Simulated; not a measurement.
# K4Pb2Cd, a composed functional: a self-consistent calculation at fixed positions

Program: an electronic-structure code (development build), plane waves with its own PAW datasets. The cell is a crystal's, with a point defect. It was generated, and needn't be a real material.

## Input

Lengths are in Å, energies in eV and positions fractional. Keys for the starting density, mixing and convergence are left out.

```yaml
crystal:
  lattice:
    - [-6.431386, -0.05325, -0.071788]
    - [0.025425, -4.221179, 5.366453]
    - [0.096353, 4.149139, 5.309886]
  atoms:
    - { symbol: K, position: [0.755207, 0.324228, 0.029288] }
    - { symbol: K, position: [0.22499, 0.002367, 0.301603] }
    - { symbol: K, position: [0.767597, 0.961211, 0.657331] }
    - { symbol: K, position: [0.277456, 0.684919, 0.958502] }
    - { symbol: Pb, position: [0.763502, 0.803591, 0.231387] }
    - { symbol: Pb, position: [0.228826, 0.22764, 0.75183] }
    - { symbol: Cd, position: [0.003101, 0.525276, 0.490682] }
kpoints:
  mp_grid: { grid: [3, 3, 3], shift: [0.5, 0.0, 0.0] }
magnetization:
  spin_polarized: false
scf:
  occupations: { method: fermi_dirac, width: 0.0639 }
  lower_state_search: "off"
hamiltonian:
  pseudopotentials: { kind: paw }
  xc: { exchange: r2scan, correlation: pbe }
basis:
  ecutwfc: 500
```

## Result

- Free energy: -38276.3738 eV per cell, -5468.0534 eV per atom (its zero depends on the PAW datasets)
- Energy extrapolated to zero smearing: -38276.3432 eV per cell
- Valence electrons: 84
- k-points at the start of the run: 14
- Spin: not polarised

Electrons near each atom are the smooth valence density's integral over a sphere (radii in Å: K 1.40, Pb 1.40, Cd 1.40). The spheres may overlap, only waves up to 11 Å⁻¹ are summed, and the values aren't ionic charges.

| Atom | Electrons |
|---|---|
| K 1 | 7.83 |
| K 2 | 7.85 |
| K 3 | 7.85 |
| K 4 | 7.83 |
| Pb 5 | 12.11 |
| Pb 6 | 12.06 |
| Cd 7 | 18.77 |

Long-wave Fourier components of the smooth valence density, as its integral over the cell times exp(-iG·r), in electrons:

| h k l | d, Å | Re | Im |
|---|---|---|---|
| 0 1 0 | 6.630 | -3.62 | 4.24 |
| 0 0 1 | 6.542 | -8.34 | -1.30 |
| 1 0 0 | 6.429 | 21.8 | -0.12 |
| 0 1 1 | 5.337 | 23.4 | -4.72 |
| 1 0 -1 | 4.649 | -30.4 | 1.26 |
| 1 -1 0 | 4.617 | -3.75 | 0.78 |
| 1 1 0 | 4.614 | -23.9 | 2.84 |
| 1 0 1 | 4.524 | -6.03 | -1.04 |
| 0 1 -1 | 4.184 | -9.99 | -0.33 |
| 1 -1 -1 | 4.153 | 14.5 | 0.19 |
| 1 1 1 | 4.061 | 20.6 | -5.91 |
| 1 1 -1 | 3.535 | 28.8 | -4.41 |
| 1 -1 1 | 3.480 | -4.37 | 3.39 |
| 0 2 0 | 3.315 | 2.72 | 1.18 |

This state isn't known to be the ground state.
